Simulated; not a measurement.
# Ga4Au3Ca4, PBE: a self-consistent calculation at fixed positions

Program: an electronic-structure code (development build), plane waves with its own PAW datasets. The cell is a crystal's, with a point defect. It was generated, and needn't be a real material.

## Input

Lengths are in Å, energies in eV and positions fractional. Keys for the starting density, mixing and convergence are left out.

```yaml
crystal:
  lattice:
    - [7.293354, 0.072046, -0.01381]
    - [0.044937, 4.494415, -0.098293]
    - [-0.014665, -0.167349, 7.778423]
  atoms:
    - { symbol: Ga, position: [0.18988, 0.244762, 0.056853] }
    - { symbol: Ga, position: [0.31728, 0.775739, 0.57781] }
    - { symbol: Ga, position: [0.665434, 0.253529, 0.41517] }
    - { symbol: Ga, position: [0.8301, 0.700593, 0.921306] }
    - { symbol: Au, position: [0.304093, 0.267505, 0.414385] }
    - { symbol: Au, position: [0.215216, 0.740707, 0.907545] }
    - { symbol: Au, position: [0.710371, 0.752797, 0.593075] }
    - { symbol: Ca, position: [0.000417, 0.238629, 0.71437] }
    - { symbol: Ca, position: [0.493638, 0.750643, 0.219556] }
    - { symbol: Ca, position: [0.503804, 0.250237, 0.77546] }
    - { symbol: Ca, position: [0.008506, 0.740845, 0.306617] }
kpoints:
  mp_grid: { grid: [3, 4, 3], shift: [0.0, 0.0, 0.0] }
magnetization:
  spin_polarized: false
scf:
  occupations: { method: fermi_dirac }
  lower_state_search: "off"
hamiltonian:
  pseudopotentials: { kind: paw }
  xc: pbe
basis:
  ecutwfc: 420
```

## Result

- Free energy: -61853.5071 eV per cell, -5623.0461 eV per atom (its zero depends on the PAW datasets)
- Energy extrapolated to zero smearing: -61853.3865 eV per cell
- Valence electrons: 149
- k-points at the start of the run: 19
- Spin: not polarised

Electrons near each atom are the smooth valence density's integral over a sphere (radii in Å: Ga 1.40, Au 1.40, Ca 1.40). The spheres may overlap, only waves up to 11 Å⁻¹ are summed, and the values aren't ionic charges.

| Atom | Electrons |
|---|---|
| Ga 1 | 12.06 |
| Ga 2 | 12.15 |
| Ga 3 | 12.05 |
| Ga 4 | 11.86 |
| Au 5 | 17.99 |
| Au 6 | 17.97 |
| Au 7 | 17.94 |
| Ca 8 | 8.49 |
| Ca 9 | 8.47 |
| Ca 10 | 8.50 |
| Ca 11 | 8.42 |

Long-wave Fourier components of the smooth valence density, as its integral over the cell times exp(-iG·r), in electrons:

| h k l | d, Å | Re | Im |
|---|---|---|---|
| 0 0 1 | 7.773 | -16.2 | 11.8 |
| 1 0 0 | 7.292 | -7.13 | -18.4 |
| 1 0 -1 | 5.327 | 28.7 | -18.1 |
| 1 0 1 | 5.310 | 14.2 | -8.80 |
| 0 1 0 | 4.491 | -3.62 | 14.6 |
| 0 1 -1 | 3.963 | 11.6 | 9.83 |
| 0 0 2 | 3.886 | 18.0 | 15.7 |
| 1 1 0 | 3.858 | -13.9 | 3.89 |
| 0 1 1 | 3.817 | -18.0 | 10.7 |
| 1 -1 0 | 3.791 | 10.6 | -8.31 |
| 2 0 0 | 3.646 | -33.3 | -3.83 |
| 1 1 -1 | 3.510 | -4.91 | -6.17 |
| 1 -1 1 | 3.455 | -3.39 | -7.63 |
| 1 0 -2 | 3.434 | -6.63 | -12.6 |

This state isn't known to be the ground state.
